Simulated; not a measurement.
# Na4Ag2Sb2, RPBE: a self-consistent calculation at fixed positions

Program: an electronic-structure code (development build), plane waves with its own PAW datasets. The cell matches entry 7209348 of the Crystallography Open Database, at 0.986 times its volume per atom.

## Input

Lengths are in Å, energies in eV and positions fractional. Keys for the starting density, mixing and convergence are left out.

```yaml
crystal:
  lattice:
    - [4.62369507, 3.93252929, 0.0]
    - [4.62369507, -3.93252929, 0.0]
    - [0.0, 0.0, -5.74528447]
  atoms:
    - { symbol: Na, position: [0.6752, 0.9706, 0.75] }
    - { symbol: Na, position: [0.3248, 0.0294, 0.25] }
    - { symbol: Na, position: [0.9706, 0.6752, 0.25] }
    - { symbol: Na, position: [0.0294, 0.3248, 0.75] }
    - { symbol: Ag, position: [0.5, 0.5, 0.0] }
    - { symbol: Ag, position: [0.5, 0.5, 0.5] }
    - { symbol: Sb, position: [0.2127, 0.7873, 0.75] }
    - { symbol: Sb, position: [0.7873, 0.2127, 0.25] }
kpoints:
  mp_grid: { grid: [3, 3, 3], shift: [0.5, 0.5, 0.5] }
magnetization:
  spin_polarized: false
scf:
  occupations: { method: cold, width: 0.1619 }
  lower_state_search: "off"
hamiltonian:
  pseudopotentials: { kind: paw }
  xc: rpbe
basis:
  ecutwfc: 420
```

## Result

- Free energy: -34142.8810 eV per cell, -4267.8601 eV per atom (its zero depends on the PAW datasets)
- Energy extrapolated to zero smearing: -34142.8810 eV per cell
- Valence electrons: 104
- k-points at the start of the run: 8
- Spin: not polarised

Electrons near each atom are the smooth valence density's integral over a sphere (radii in Å: Na 1.40, Ag 1.40, Sb 1.40). The spheres may overlap, only waves up to 11 Å⁻¹ are summed, and the values aren't ionic charges.

| Atom | Electrons |
|---|---|
| Na 1 | 8.24 |
| Na 2 | 8.24 |
| Na 3 | 8.24 |
| Na 4 | 8.24 |
| Ag 5 | 18.11 |
| Ag 6 | 18.11 |
| Sb 7 | 13.21 |
| Sb 8 | 13.21 |

Long-wave Fourier components of the smooth valence density, as its integral over the cell times exp(-iG·r), in electrons:

| h k l | d, Å | Re | Im |
|---|---|---|---|
| 0 1 0 | 5.991 | -19.4 | 0.00 |
| 1 0 0 | 5.991 | -19.4 | 0.00 |
| 1 1 0 | 4.624 | 36.6 | 0.00 |
| 0 1 1 | 4.147 | -11.2 | 0.00 |
| 0 1 -1 | 4.147 | 11.2 | 0.00 |
| 1 0 1 | 4.147 | 11.2 | 0.00 |
| 1 0 -1 | 4.147 | -11.2 | 0.00 |
| 1 -1 0 | 3.933 | 1.93 | 0.00 |
| 1 -1 1 | 3.245 | -17.6 | 0.00 |
| 1 -1 -1 | 3.245 | 17.6 | 0.00 |
| 0 2 0 | 2.996 | 14.1 | 0.00 |
| 2 0 0 | 2.996 | 14.1 | 0.00 |
| 0 0 2 | 2.873 | -18.8 | 0.00 |
| 1 2 0 | 2.870 | -35.8 | 0.00 |

This state isn't known to be the ground state.
